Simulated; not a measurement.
# Ca4Te4, a composed functional: a self-consistent calculation at fixed positions

Program: an electronic-structure code (development build), plane waves with its own PAW datasets. The cell is strained, with displaced atoms. It was generated, and needn't be a real material.

## Input

Lengths are in Å, energies in eV and positions fractional. Keys for the starting density, mixing and convergence are left out.

```yaml
crystal:
  lattice:
    - [-3.2122, 3.111826, 6.589029]
    - [3.219963, -3.135568, 6.604782]
    - [3.290816, 3.198431, -0.003995]
  atoms:
    - { symbol: Ca, position: [0.006207, 0.998687, 0.987839] }
    - { symbol: Ca, position: [5.5e-05, 0.502136, 0.492107] }
    - { symbol: Ca, position: [0.512397, 0.00289, 0.509212] }
    - { symbol: Ca, position: [0.499055, 0.498004, 0.002759] }
    - { symbol: Te, position: [0.241945, 0.264937, 0.003397] }
    - { symbol: Te, position: [0.255004, 0.746254, 0.49346] }
    - { symbol: Te, position: [0.747653, 0.25174, 0.496594] }
    - { symbol: Te, position: [0.739383, 0.745464, 0.996465] }
kpoints:
  mp_grid: { grid: [1, 1, 2], shift: [0, 0, 0] }
magnetization:
  spin_polarized: false
scf:
  occupations: { method: fermi_dirac }
hamiltonian:
  pseudopotentials: { kind: paw }
  xc:
    exchange: pbe
    correlation: pbe
    exx: { coeff: 0.323, omega: 0.261 }
basis:
  ecutwfc: 420
```

## Result

The hybrid ran on the mesh above. Its free energy and density were then corrected to a 3×3×4 mesh, by adding the change that a PBE run showed between the two meshes.

- Free energy: -35228.8391 eV per cell, -4403.6049 eV per atom (its zero depends on the PAW datasets)
- Valence electrons: 104
- k-points at the start of the run: 2
- Spin: not polarised

Electrons near each atom are the smooth valence density's integral over a sphere (radii in Å: Ca 1.40, Te 1.40). The spheres may overlap, only waves up to 11 Å⁻¹ are summed, and the values aren't ionic charges.

| Atom | Electrons |
|---|---|
| Ca 1 | 8.28 |
| Ca 2 | 8.31 |
| Ca 3 | 8.30 |
| Ca 4 | 8.32 |
| Te 5 | 14.23 |
| Te 6 | 14.23 |
| Te 7 | 14.24 |
| Te 8 | 14.24 |

Long-wave Fourier components of the smooth valence density, as the integral over the cell of the density times exp(-iG·r), in electrons:

| h k l | d, Å | Re | Im |
|---|---|---|---|
| 0 1 0 | 7.426 | -2.31 | -0.02 |
| 1 0 0 | 7.402 | -0.90 | 0.26 |
| 1 1 0 | 6.597 | 0.11 | 0.03 |
| 0 0 1 | 4.587 | 0.01 | -0.29 |
| 1 -1 0 | 4.481 | -0.11 | 2.59 |
| 1 2 0 | 3.954 | 2.81 | 0.20 |
| 1 0 -1 | 3.943 | 1.02 | -0.74 |
| 0 1 1 | 3.943 | -1.32 | 1.44 |
| 2 1 0 | 3.943 | 0.98 | -1.55 |
| 0 1 -1 | 3.863 | -0.77 | -1.31 |
| 1 0 1 | 3.857 | -0.47 | -0.94 |
| 1 1 -1 | 3.769 | -19.0 | -0.96 |
| 1 1 1 | 3.763 | -18.9 | -1.73 |
| 0 2 0 | 3.713 | -18.5 | 1.03 |

This state isn't known to be the ground state.
